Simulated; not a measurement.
# Co4Pr4Al2, PBE +U: a self-consistent calculation at fixed positions

Program: an electronic-structure code (development build), plane waves with its own PAW datasets. The cell matches entry 8104101 of the Crystallography Open Database, at 1.048 times its volume per atom.

## Input

Lengths are in Å, energies in eV and positions fractional. Keys for the starting density, mixing and convergence are left out.

```yaml
crystal:
  lattice:
    - [-2.11206135, 2.82999565, 4.43821316]
    - [2.11206135, -2.82999565, 4.43821316]
    - [4.2241227, 5.6599913, -8.87642633]
  atoms:
    - { symbol: Co, position: [0.7307, 0.5, 0.11535] }
    - { symbol: Co, position: [0.7307, 0.5, 0.61535] }
    - { symbol: Co, position: [0.2693, 0.5, 0.38465] }
    - { symbol: Co, position: [0.2693, 0.5, 0.88465] }
    - { symbol: Pr, position: [0.29762, 0.79762, 0.25] }
    - { symbol: Pr, position: [0.29762, 0.79762, 0.75] }
    - { symbol: Pr, position: [0.70238, 0.20238, 0.25] }
    - { symbol: Pr, position: [0.70238, 0.20238, 0.75] }
    - { symbol: Al, position: [0.0, 0.0, 0.0] }
    - { symbol: Al, position: [0.0, 0.0, 0.5] }
kpoints:
  mp_grid: { grid: [4, 5, 3], shift: [0.0, 0.0, 0.0] }
magnetization:
  spin_polarized: true
scf:
  occupations: { method: fermi_dirac }
hamiltonian:
  pseudopotentials: { kind: paw }
  xc: pbe
  hubbard:
    projectors: all-electron-ortho-atomic
    sites:
      - { species: Co, l: d, u_eff: 5.85 }
      - { species: Pr, l: f, u_eff: 4.09 }
basis:
  ecutwfc: 420
```

## Result

- Free energy: -49306.5053 eV per cell, -4930.6505 eV per atom (its zero depends on the PAW datasets)
- Energy extrapolated to zero smearing: -49306.3678 eV per cell
- Valence electrons: 126
- k-points at the start of the run: 31 (the crystal's symmetry wasn't imposed)
- Spin: collinear
- Total spin moment of the cell: about 2.2 μB

Electrons near each atom are the smooth valence density's integral over a sphere (radii in Å: Co 1.39, Pr 1.40, Al 1.40). The spheres may overlap, only waves up to 11 Å⁻¹ are summed, and the values aren't ionic charges. The spin moments are the program's own, from other spheres that don't overlap.

| Atom | Electrons | Spin moment, μB |
|---|---|---|
| Co 1 | 16.49 | -1.87 |
| Co 2 | 16.49 | -1.87 |
| Co 3 | 16.49 | -1.87 |
| Co 4 | 16.49 | -1.87 |
| Pr 5 | 10.45 | 2.17 |
| Pr 6 | 10.45 | 2.17 |
| Pr 7 | 10.45 | 2.17 |
| Pr 8 | 10.45 | 2.17 |
| Al 9 | 2.20 | 0.01 |
| Al 10 | 2.20 | 0.01 |

Long-wave Fourier components of the smooth valence density, as the integral over the cell of the density times exp(-iG·r), in electrons:

| h k l | d, Å | Re | Im |
|---|---|---|---|
| 0 1 -2 | 4.772 | -14.6 | 0.00 |
| 1 0 0 | 4.772 | -14.6 | 0.00 |
| 1 1 -2 | 4.438 | 33.6 | 0.00 |
| 1 0 -2 | 3.814 | -44.8 | 0.00 |
| 0 1 0 | 3.814 | -44.8 | 0.00 |
| 0 0 2 | 3.385 | -17.8 | 0.00 |
| 1 -1 0 | 3.385 | -17.8 | 0.00 |
| 1 -1 2 | 2.830 | -26.2 | 0.00 |
| 1 1 -4 | 2.692 | 21.8 | 0.00 |
| 2 0 -2 | 2.692 | 21.8 | 0.00 |
| 0 2 -2 | 2.692 | 21.8 | 0.00 |
| 1 1 0 | 2.692 | 21.8 | 0.00 |
| 1 2 -4 | 2.622 | 8.84 | 0.00 |
| 2 1 -2 | 2.622 | 8.87 | 0.00 |

This state isn't known to be the ground state. An open f shell has many self-consistent states, and a run often ends in a higher one.
